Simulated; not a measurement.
# Ag2O4Rb2, PBEsol: a self-consistent calculation at fixed positions

Program: an electronic-structure code (development build), plane waves with its own PAW datasets. The cell is a known structure type with other elements put in, at an estimated volume, with no exact symmetry. It was generated, and needn't be a real material.

## Input

Lengths are in Å, energies in eV and positions fractional. Keys for the starting density, mixing and convergence are left out.

```yaml
crystal:
  lattice:
    - [5.00385513, 0.00191989, -0.01200339]
    - [2.49951298, -6.35906317, 0.04012698]
    - [0.01363611, 0.04167751, -5.64408669]
  atoms:
    - { symbol: Ag, position: [0.037745, 0.982562, 0.73351] }
    - { symbol: Ag, position: [0.975143, 0.031487, 0.235714] }
    - { symbol: O, position: [0.063032, 0.80873, 0.987971] }
    - { symbol: O, position: [0.880088, 0.2327, 0.495104] }
    - { symbol: O, position: [0.913165, 0.201897, 0.993151] }
    - { symbol: O, position: [0.086227, 0.805177, 0.487082] }
    - { symbol: Rb, position: [0.29499, 0.400413, 0.719171] }
    - { symbol: Rb, position: [0.690582, 0.624946, 0.248419] }
kpoints:
  mp_grid: { grid: [4, 3, 3], shift: [0.5, 0.5, 0.5] }
magnetization:
  spin_polarized: false
scf:
  occupations: { method: fermi_dirac }
hamiltonian:
  pseudopotentials: { kind: paw }
  xc: pbesol
basis:
  ecutwfc: 420
```

## Result

- Free energy: -23715.6714 eV per cell, -2964.4589 eV per atom (its zero depends on the PAW datasets)
- Energy extrapolated to zero smearing: -23715.6706 eV per cell
- Valence electrons: 80
- k-points at the start of the run: 18
- Spin: not polarised

Electrons near each atom are the smooth valence density's integral over a sphere (radii in Å: Ag 1.40, O 0.95, Rb 1.40). The spheres may overlap, only waves up to 11 Å⁻¹ are summed, and the values aren't ionic charges.

| Atom | Electrons |
|---|---|
| Ag 1 | 19.06 |
| Ag 2 | 19.09 |
| O 3 | 5.65 |
| O 4 | 5.58 |
| O 5 | 5.72 |
| O 6 | 5.70 |
| Rb 7 | 7.45 |
| Rb 8 | 7.45 |

Long-wave Fourier components of the smooth valence density, as the integral over the cell of the density times exp(-iG·r), in electrons:

| h k l | d, Å | Re | Im |
|---|---|---|---|
| 0 1 0 | 6.359 | 28.9 | -1.06 |
| 0 0 1 | 5.644 | -1.53 | -0.11 |
| 1 0 0 | 4.658 | 44.9 | 0.22 |
| 1 1 0 | 4.655 | 42.7 | -2.27 |
| 0 1 -1 | 4.252 | -1.30 | 0.74 |
| 0 1 1 | 4.191 | 4.76 | 0.16 |
| 1 0 1 | 3.610 | 16.0 | 1.65 |
| 1 1 -1 | 3.593 | 7.86 | -0.67 |
| 1 1 1 | 3.590 | -8.58 | -0.22 |
| 1 0 -1 | 3.575 | -13.9 | 1.04 |
| 1 -1 0 | 3.236 | 27.2 | 0.08 |
| 1 2 0 | 3.234 | 25.6 | -3.71 |
| 0 2 0 | 3.180 | 10.4 | 0.08 |
| 1 -1 1 | 2.825 | 5.71 | 0.54 |

This state isn't known to be the ground state.
